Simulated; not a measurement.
# Yb4Rh4Al4, r2SCAN: a self-consistent calculation at fixed positions

Program: an electronic-structure code (development build), plane waves with its own PAW datasets. The cell is disordered. It was generated, and needn't be a real material.

## Input

Lengths are in Å, energies in eV and positions fractional. Keys for the starting density, mixing and convergence are left out.

```yaml
crystal:
  lattice:
    - [5.487799, 0.347681, 1.451977]
    - [-0.535187, 7.867503, 0.642218]
    - [1.289113, 0.080136, 6.140574]
  atoms:
    - { symbol: Yb, position: [0.410995, 0.119629, 0.539169] }
    - { symbol: Yb, position: [0.742882, 0.434681, 0.532425] }
    - { symbol: Yb, position: [0.403659, 0.296995, 0.072378] }
    - { symbol: Yb, position: [0.766438, 0.894323, 0.116463] }
    - { symbol: Rh, position: [0.887148, 0.251556, 0.112572] }
    - { symbol: Rh, position: [0.929163, 0.608398, 0.822384] }
    - { symbol: Rh, position: [0.357386, 0.646894, 0.183706] }
    - { symbol: Rh, position: [0.343512, 0.945784, 0.978443] }
    - { symbol: Al, position: [0.915378, 0.760998, 0.459166] }
    - { symbol: Al, position: [0.863444, 0.151092, 0.755248] }
    - { symbol: Al, position: [0.39215, 0.698354, 0.730379] }
    - { symbol: Al, position: [0.048358, 0.046134, 0.375294] }
kpoints:
  mp_grid: { grid: [4, 3, 3], shift: [0.5, 0.5, 0.5] }
magnetization:
  spin_polarized: false
scf:
  occupations: { method: fermi_dirac }
  lower_state_search: standard
hamiltonian:
  pseudopotentials: { kind: paw }
  xc: r2scan
basis:
  ecutwfc: 500
```

## Result

- Free energy: -83045.9241 eV per cell, -6920.4937 eV per atom (its zero depends on the PAW datasets)
- Energy extrapolated to zero smearing: -83045.6507 eV per cell
- Valence electrons: 176
- k-points at the start of the run: 18
- Spin: not polarised

Electrons near each atom are the smooth valence density's integral over a sphere (radii in Å: Yb 1.40, Rh 1.40, Al 1.40). The spheres may overlap, only waves up to 11 Å⁻¹ are summed, and the values aren't ionic charges.

| Atom | Electrons |
|---|---|
| Yb 1 | 22.17 |
| Yb 2 | 22.19 |
| Yb 3 | 22.20 |
| Yb 4 | 22.16 |
| Rh 5 | 16.31 |
| Rh 6 | 16.11 |
| Rh 7 | 16.13 |
| Rh 8 | 16.33 |
| Al 9 | 2.37 |
| Al 10 | 2.38 |
| Al 11 | 2.08 |
| Al 12 | 2.57 |

Long-wave Fourier components of the smooth valence density, as its integral over the cell times exp(-iG·r), in electrons:

| h k l | d, Å | Re | Im |
|---|---|---|---|
| 0 1 0 | 7.886 | 2.97 | -17.7 |
| 0 0 1 | 5.590 | 28.6 | -19.8 |
| 1 0 0 | 5.081 | -23.0 | 11.4 |
| 1 0 1 | 5.056 | 2.64 | -0.14 |
| 0 1 1 | 4.741 | 11.2 | 4.97 |
| 0 1 -1 | 4.398 | 16.5 | 22.6 |
| 1 1 1 | 4.358 | 14.2 | 0.38 |
| 1 -1 0 | 4.313 | -10.7 | -30.6 |
| 1 1 0 | 4.231 | -17.9 | 0.28 |
| 1 -1 1 | 4.161 | 51.8 | 17.8 |
| 0 2 0 | 3.943 | -2.21 | 4.38 |
| 0 2 1 | 3.350 | -5.23 | 43.0 |
| 1 2 1 | 3.189 | 32.0 | -19.5 |
| 1 -2 0 | 3.147 | 31.6 | 10.8 |

This state isn't known to be the ground state.
